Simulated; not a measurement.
# Ti2O10Fe4, PBE +U: a self-consistent calculation at fixed positions

Program: an electronic-structure code (development build), plane waves with its own PAW datasets. The cell matches entry 1535860 of the Crystallography Open Database, at 0.972 times its volume per atom.

## Input

Lengths are in Å, energies in eV and positions fractional. Keys for the starting density, mixing and convergence are left out.

```yaml
crystal:
  lattice:
    - [5.00252457, 2.49457641, 0.0]
    - [5.00252457, -2.49457641, 0.0]
    - [2.48192771, 0.0, -6.49951804]
  atoms:
    - { symbol: Ti, position: [0.0, 0.0, 0.0], spin: 1.0 }
    - { symbol: Ti, position: [0.0, 0.0, 0.5], spin: 1.0 }
    - { symbol: O, position: [0.2016, 0.7984, 0.25] }
    - { symbol: O, position: [0.7984, 0.2016, 0.75] }
    - { symbol: Fe, position: [0.3652, 0.365, 0.7273], spin: 4.0 }
    - { symbol: Fe, position: [0.635, 0.6348, 0.7727], spin: 4.0 }
    - { symbol: Fe, position: [0.6348, 0.635, 0.2727], spin: 4.0 }
    - { symbol: Fe, position: [0.365, 0.3652, 0.2273], spin: 4.0 }
    - { symbol: O, position: [0.5746, 0.2572, 0.4456] }
    - { symbol: O, position: [0.7428, 0.4254, 0.0544] }
    - { symbol: O, position: [0.4254, 0.7428, 0.5544] }
    - { symbol: O, position: [0.2572, 0.5746, 0.9456] }
    - { symbol: O, position: [0.3457, 0.0323, 0.8417] }
    - { symbol: O, position: [0.9677, 0.6543, 0.6583] }
    - { symbol: O, position: [0.6543, 0.9677, 0.1583] }
    - { symbol: O, position: [0.0323, 0.3457, 0.3417] }
kpoints:
  mp_grid: { grid: [4, 4, 3], shift: [0.5, 0.5, 0.0] }
magnetization:
  spin_polarized: true
scf:
  occupations: { method: fermi_dirac }
hamiltonian:
  pseudopotentials: { kind: paw }
  xc: pbe
  hubbard:
    projectors: all-electron-ortho-atomic
    sites:
      - { species: Fe, l: d, u: 4.64, j: 0.94 }
      - { species: Ti, l: d, u: 7.3, j: 0.71 }
basis:
  ecutwfc: 420
```

## Result

- Free energy: -28583.4771 eV per cell, -1786.4673 eV per atom (its zero depends on the PAW datasets)
- Energy extrapolated to zero smearing: -28583.4771 eV per cell
- Valence electrons: 148
- k-points at the start of the run: 24 (the crystal's symmetry wasn't imposed)
- Spin: collinear
- Total spin moment of the cell: about 0.0 μB

Electrons near each atom are the smooth valence density's integral over a sphere (radii in Å: Ti 1.40, O 0.95, Fe 1.40). The spheres may overlap, only waves up to 11 Å⁻¹ are summed, and the values aren't ionic charges. The spin moments are the program's own, from other spheres that don't overlap.

| Atom | Electrons | Spin moment, μB |
|---|---|---|
| Ti 1 | 11.56 | -0.08 |
| Ti 2 | 11.56 | 0.08 |
| O 3 | 5.81 | 0.00 |
| O 4 | 5.81 | 0.00 |
| Fe 5 | 16.24 | -3.65 |
| Fe 6 | 16.23 | 3.65 |
| Fe 7 | 16.24 | -3.65 |
| Fe 8 | 16.23 | 3.65 |
| O 9 | 5.78 | -0.06 |
| O 10 | 5.78 | 0.06 |
| O 11 | 5.78 | -0.06 |
| O 12 | 5.78 | 0.06 |
| O 13 | 5.81 | -0.02 |
| O 14 | 5.81 | 0.02 |
| O 15 | 5.81 | -0.02 |
| O 16 | 5.81 | 0.02 |

Long-wave Fourier components of the smooth valence density, as its integral over the cell times exp(-iG·r), in electrons:

| h k l | d, Å | Re | Im |
|---|---|---|---|
| 1 1 0 | 4.673 | 17.4 | 0.00 |
| 0 1 0 | 4.401 | -19.4 | 0.00 |
| 1 0 0 | 4.401 | -19.4 | 0.00 |
| 0 1 1 | 3.967 | -0.11 | 0.00 |
| 1 0 1 | 3.967 | 0.11 | 0.00 |
| 0 1 -1 | 3.390 | 0.97 | 0.00 |
| 1 0 -1 | 3.390 | -0.97 | 0.00 |
| 1 1 2 | 3.270 | 38.4 | 0.00 |
| 0 0 2 | 3.250 | -32.1 | 0.00 |
| 0 1 2 | 2.853 | 32.7 | 0.00 |
| 1 0 2 | 2.853 | 32.7 | 0.00 |
| 1 2 1 | 2.756 | 2.45 | 0.00 |
| 2 1 1 | 2.756 | -2.45 | 0.00 |
| 1 2 0 | 2.643 | 41.1 | 0.00 |

This state isn't known to be the ground state.
